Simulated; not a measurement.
# ReMgSr2O6, PBE: a self-consistent calculation at fixed positions

Program: an electronic-structure code (development build), plane waves with its own PAW datasets. The cell is a known structure type with other elements put in, at an estimated volume. It was generated, and needn't be a real material.

## Input

Lengths are in Å, energies in eV and positions fractional. Keys for the starting density, mixing and convergence are left out.

```yaml
crystal:
  lattice:
    - [0.0, 4.01214515, 4.01214515]
    - [4.01214515, 0.0, 4.01214515]
    - [4.01214515, 4.01214515, 0.0]
  atoms:
    - { symbol: Re, position: [0.0, 0.0, 0.0], spin: -0.39 }
    - { symbol: Mg, position: [0.5, 0.5, 0.5] }
    - { symbol: Sr, position: [0.25, 0.25, 0.25] }
    - { symbol: Sr, position: [0.75, 0.75, 0.75] }
    - { symbol: O, position: [0.761705387, 0.238294613, 0.238294613] }
    - { symbol: O, position: [0.238294613, 0.761705387, 0.761705387] }
    - { symbol: O, position: [0.238294613, 0.761705387, 0.238294613] }
    - { symbol: O, position: [0.761705387, 0.238294613, 0.761705387] }
    - { symbol: O, position: [0.238294613, 0.238294613, 0.761705387] }
    - { symbol: O, position: [0.761705387, 0.761705387, 0.238294613] }
kpoints:
  mp_grid: { grid: [4, 4, 4], shift: [0.0, 0.0, 0.0] }
magnetization:
  spin_polarized: true
scf:
  occupations: { method: fermi_dirac }
  lower_state_search: "off"
hamiltonian:
  pseudopotentials: { kind: paw }
  xc: pbe
basis:
  ecutwfc: 420
```

## Result

- Free energy: -23294.7698 eV per cell, -2329.4770 eV per atom (its zero depends on the PAW datasets)
- Valence electrons: 81
- Spin: collinear
- Total spin moment of the cell: about -0.7 μB

Electrons near each atom are the smooth valence density's integral over a sphere (radii in Å: Re 1.40, Mg 1.40, Sr 1.40, O 0.95). The spheres may overlap, only waves up to 11 Å⁻¹ are summed, and the values aren't ionic charges. The spin moments are the program's own, from other spheres that don't overlap.

| Atom | Electrons | Spin moment, μB |
|---|---|---|
| Re 1 | 14.79 | -0.31 |
| Mg 2 | 9.57 | 0.00 |
| Sr 3 | 8.00 | -0.01 |
| Sr 4 | 8.00 | -0.01 |
| O 5 | 5.74 | -0.01 |
| O 6 | 5.74 | -0.01 |
| O 7 | 5.74 | -0.01 |
| O 8 | 5.74 | -0.01 |
| O 9 | 5.74 | -0.01 |
| O 10 | 5.74 | -0.01 |

Long-wave Fourier components of the smooth valence density, as its integral over the cell times exp(-iG·r), in electrons:

| h k l | d, Å | Re | Im |
|---|---|---|---|
| 0 0 1 | 4.633 | 5.16 | 0.00 |
| 0 1 0 | 4.633 | 5.16 | 0.00 |
| 1 0 0 | 4.633 | 5.16 | 0.00 |
| 1 1 1 | 4.633 | 5.16 | 0.00 |
| 0 1 1 | 4.012 | 16.3 | 0.00 |
| 1 0 1 | 4.012 | 16.3 | 0.00 |
| 1 1 0 | 4.012 | 16.3 | 0.00 |
| 0 1 -1 | 2.837 | 14.5 | 0.00 |
| 1 0 -1 | 2.837 | 14.5 | 0.00 |
| 1 1 2 | 2.837 | 14.5 | 0.00 |
| 1 2 1 | 2.837 | 14.5 | 0.00 |
| 1 -1 0 | 2.837 | 14.5 | 0.00 |
| 2 1 1 | 2.837 | 14.5 | 0.00 |
| 0 1 2 | 2.419 | -0.79 | 0.00 |

This state isn't known to be the ground state.
